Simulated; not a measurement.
# Rh3LuB2, r2SCAN with spin-orbit coupling: a self-consistent calculation at fixed positions

Program: an electronic-structure code (development build), plane waves with its own PAW datasets. The cell is a known structure type with other elements put in, then strained and with its atoms displaced. It was generated, and needn't be a real material.

## Input

Lengths are in Å, energies in eV and positions fractional. Keys for the starting density, mixing and convergence are left out.

```yaml
crystal:
  lattice:
    - [2.772243, 4.802662, 0.001124]
    - [-2.774154, 4.803765, 0.001993]
    - [-0.000482, 0.000998, 3.076932]
  atoms:
    - { symbol: Rh, position: [0.496932, 0.500089, 0.491766] }
    - { symbol: Rh, position: [0.501019, 0.999311, 0.500167] }
    - { symbol: Rh, position: [0.996614, 0.503042, 0.495481] }
    - { symbol: Lu, position: [0.009259, 0.000542, 0.013942] }
    - { symbol: B, position: [0.337695, 0.327805, 0.023299] }
    - { symbol: B, position: [0.673474, 0.658949, 0.001005] }
kpoints:
  mp_grid: { grid: [4, 4, 6], shift: [0.0, 0.0, 0.0] }
magnetization:
  noncollinear: true
  spin_orbit: true
scf:
  occupations: { method: fermi_dirac, width: 0.0952 }
hamiltonian:
  pseudopotentials: { kind: paw_fr }
  xc: r2scan
basis:
  ecutwfc: 500
```

## Result

- Free energy: -34261.5167 eV per cell, -5710.2528 eV per atom (its zero depends on the PAW datasets)
- Energy extrapolated to zero smearing: -34261.4804 eV per cell
- Valence electrons: 82
- k-points at the start of the run: 52
- Spin: spinor wavefunctions, with every site's spin moment under 0.01 μB

Electrons near each atom are the smooth valence density's integral over a sphere (radii in Å: Rh 1.40, Lu 1.40, B 1.15). The spheres may overlap, only waves up to 11 Å⁻¹ are summed, and the values aren't ionic charges.

| Atom | Electrons |
|---|---|
| Rh 1 | 16.57 |
| Rh 2 | 16.56 |
| Rh 3 | 16.58 |
| Lu 4 | 22.80 |
| B 5 | 2.93 |
| B 6 | 2.93 |

Long-wave Fourier components of the smooth valence density, as its integral over the cell times exp(-iG·r), in electrons:

| h k l | d, Å | Re | Im |
|---|---|---|---|
| 0 1 0 | 4.804 | 4.78 | 0.17 |
| 1 1 0 | 4.803 | 4.75 | -1.05 |
| 1 0 0 | 4.803 | 4.79 | -1.03 |
| 0 0 1 | 3.077 | -12.7 | -2.64 |
| 1 2 0 | 2.774 | 8.48 | -1.32 |
| 1 -1 0 | 2.773 | 8.49 | -1.20 |
| 2 1 0 | 2.773 | 8.40 | -2.74 |
| 0 1 1 | 2.592 | 23.7 | -0.83 |
| 1 1 1 | 2.592 | 23.9 | -2.65 |
| 1 0 1 | 2.591 | 23.6 | -2.00 |
| 1 0 -1 | 2.591 | 24.0 | 0.13 |
| 0 1 -1 | 2.590 | 23.9 | 0.21 |
| 1 1 -1 | 2.590 | 23.8 | 0.36 |
| 0 2 0 | 2.402 | 39.5 | -0.44 |

This state isn't known to be the ground state.
